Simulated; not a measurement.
# Pb2Se2O6, a composed functional: a self-consistent calculation at fixed positions

Program: an electronic-structure code (development build), plane waves with its own PAW datasets. The cell is a known structure type with other elements put in, at an estimated volume. It was generated, and needn't be a real material.

## Input

Lengths are in Å, energies in eV and positions fractional. Keys for the starting density, mixing and convergence are left out.

```yaml
crystal:
  lattice:
    - [4.61879, 0.0, 0.0]
    - [0.0, 5.467704, 0.0]
    - [-1.836474, 0.0, 6.304756]
  atoms:
    - { symbol: Pb, position: [0.6458, 0.25, 0.2806] }
    - { symbol: Pb, position: [0.3542, 0.75, 0.7194] }
    - { symbol: Se, position: [0.0857, 0.75, 0.1756] }
    - { symbol: Se, position: [0.9143, 0.25, 0.8244] }
    - { symbol: O, position: [0.7408, 0.75, 0.1409] }
    - { symbol: O, position: [0.2592, 0.25, 0.8591] }
    - { symbol: O, position: [0.1996, 0.527, 0.3269] }
    - { symbol: O, position: [0.8004, 0.027, 0.6731] }
    - { symbol: O, position: [0.8004, 0.473, 0.6731] }
    - { symbol: O, position: [0.1996, 0.973, 0.3269] }
kpoints:
  mp_grid: { grid: [3, 2, 2], shift: [0, 0, 0] }
magnetization:
  spin_polarized: false
scf:
  occupations: { method: fermi_dirac }
hamiltonian:
  pseudopotentials: { kind: paw }
  xc: { preset: r2scan0, exx: 0.304 }
basis:
  ecutwfc: 500
```

## Result

The hybrid ran on the mesh above. Its free energy and density were then corrected to a 4×4×3 mesh, by adding the change that an r2SCAN run showed between the two meshes.

- Free energy: -38191.1070 eV per cell, -3819.1107 eV per atom (its zero depends on the PAW datasets)
- Valence electrons: 96
- k-points at the start of the run: 8
- Spin: not polarised

Electrons near each atom are the smooth valence density's integral over a sphere (radii in Å: Pb 1.40, Se 1.40, O 0.95). The spheres may overlap, only waves up to 11 Å⁻¹ are summed, and the values aren't ionic charges.

| Atom | Electrons |
|---|---|
| Pb 1 | 11.63 |
| Pb 2 | 11.63 |
| Se 3 | 18.68 |
| Se 4 | 18.68 |
| O 5 | 6.00 |
| O 6 | 6.00 |
| O 7 | 5.97 |
| O 8 | 5.97 |
| O 9 | 5.97 |
| O 10 | 5.97 |

Long-wave Fourier components of the smooth valence density, as its integral over the cell times exp(-iG·r), in electrons:

| h k l | d, Å | Re | Im |
|---|---|---|---|
| 0 0 1 | 6.305 | 5.05 | 0.00 |
| 1 0 0 | 4.434 | 15.9 | 0.00 |
| 1 0 -1 | 4.226 | 14.7 | 0.00 |
| 0 1 1 | 4.131 | 14.7 | 0.00 |
| 0 1 -1 | 4.131 | -14.7 | 0.00 |
| 1 1 0 | 3.444 | 18.5 | 0.00 |
| 1 -1 0 | 3.444 | -18.5 | 0.00 |
| 1 1 -1 | 3.344 | -32.0 | 0.00 |
| 1 -1 -1 | 3.344 | 32.0 | 0.00 |
| 1 0 1 | 3.227 | 1.02 | 0.00 |
| 0 0 2 | 3.152 | -39.6 | 0.00 |
| 1 0 -2 | 2.995 | -15.1 | 0.00 |
| 1 1 1 | 2.779 | 20.1 | 0.00 |
| 1 -1 1 | 2.779 | -20.1 | 0.00 |

This state isn't known to be the ground state.
